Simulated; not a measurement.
# Ge4Rh4Lu4, a composed functional: a self-consistent calculation at fixed positions

Program: an electronic-structure code (development build), plane waves with its own PAW datasets. The cell matches entry 1521569 of the Crystallography Open Database, at 1.036 times its volume per atom.

## Input

Lengths are in Å, energies in eV and positions fractional. Keys for the starting density, mixing and convergence are left out.

```yaml
crystal:
  lattice:
    - [6.815195, 0.0, 0.0]
    - [0.0, 4.265567, 0.0]
    - [0.0, 0.0, 7.581095]
  atoms:
    - { symbol: Ge, position: [0.788, 0.25, 0.607] }
    - { symbol: Ge, position: [0.712, 0.75, 0.107] }
    - { symbol: Ge, position: [0.288, 0.25, 0.893] }
    - { symbol: Ge, position: [0.212, 0.75, 0.393] }
    - { symbol: Rh, position: [0.155, 0.25, 0.561] }
    - { symbol: Rh, position: [0.345, 0.75, 0.061] }
    - { symbol: Rh, position: [0.655, 0.25, 0.939] }
    - { symbol: Rh, position: [0.845, 0.75, 0.439] }
    - { symbol: Lu, position: [0.506, 0.25, 0.301] }
    - { symbol: Lu, position: [0.994, 0.75, 0.801] }
    - { symbol: Lu, position: [0.006, 0.25, 0.199] }
    - { symbol: Lu, position: [0.494, 0.75, 0.699] }
kpoints:
  mp_grid: { grid: [3, 4, 3], shift: [0.5, 0.5, 0.0] }
magnetization:
  spin_polarized: false
scf:
  occupations: { method: fermi_dirac, width: 0.0407 }
  lower_state_search: "off"
hamiltonian:
  pseudopotentials: { kind: paw }
  xc: { exchange: { slater: 0.89, rpbe: 0.11 }, correlation: pbe }
basis:
  ecutwfc: 420
```

## Result

- Free energy: -99567.8612 eV per cell, -8297.3218 eV per atom (its zero depends on the PAW datasets)
- Energy extrapolated to zero smearing: -99567.8475 eV per cell
- Valence electrons: 224
- k-points at the start of the run: 8
- Spin: not polarised

Electrons near each atom are the smooth valence density's integral over a sphere (radii in Å: Ge 1.40, Rh 1.40, Lu 1.40). The spheres may overlap, only waves up to 11 Å⁻¹ are summed, and the values aren't ionic charges.

| Atom | Electrons |
|---|---|
| Ge 1 | 13.23 |
| Ge 2 | 13.23 |
| Ge 3 | 13.23 |
| Ge 4 | 13.23 |
| Rh 5 | 16.36 |
| Rh 6 | 16.36 |
| Rh 7 | 16.36 |
| Rh 8 | 16.36 |
| Lu 9 | 22.91 |
| Lu 10 | 22.91 |
| Lu 11 | 22.91 |
| Lu 12 | 22.91 |

Long-wave Fourier components of the smooth valence density, as its integral over the cell times exp(-iG·r), in electrons:

| h k l | d, Å | Re | Im |
|---|---|---|---|
| 1 0 1 | 5.068 | -11.8 | 0.00 |
| 1 0 -1 | 5.068 | -11.8 | 0.00 |
| 0 0 2 | 3.791 | -16.0 | 0.00 |
| 0 1 1 | 3.717 | -27.2 | 0.00 |
| 0 1 -1 | 3.717 | 27.2 | 0.00 |
| 2 0 0 | 3.408 | 19.2 | 0.00 |
| 1 0 2 | 3.313 | 10.5 | 0.00 |
| 1 0 -2 | 3.313 | -10.5 | 0.00 |
| 1 1 1 | 3.264 | 3.51 | 0.00 |
| 1 1 -1 | 3.264 | 3.51 | 0.00 |
| 1 -1 1 | 3.264 | -3.51 | 0.00 |
| 1 -1 -1 | 3.264 | -3.51 | 0.00 |
| 2 0 1 | 3.108 | -1.02 | 0.00 |
| 2 0 -1 | 3.108 | 1.02 | 0.00 |

This state isn't known to be the ground state.
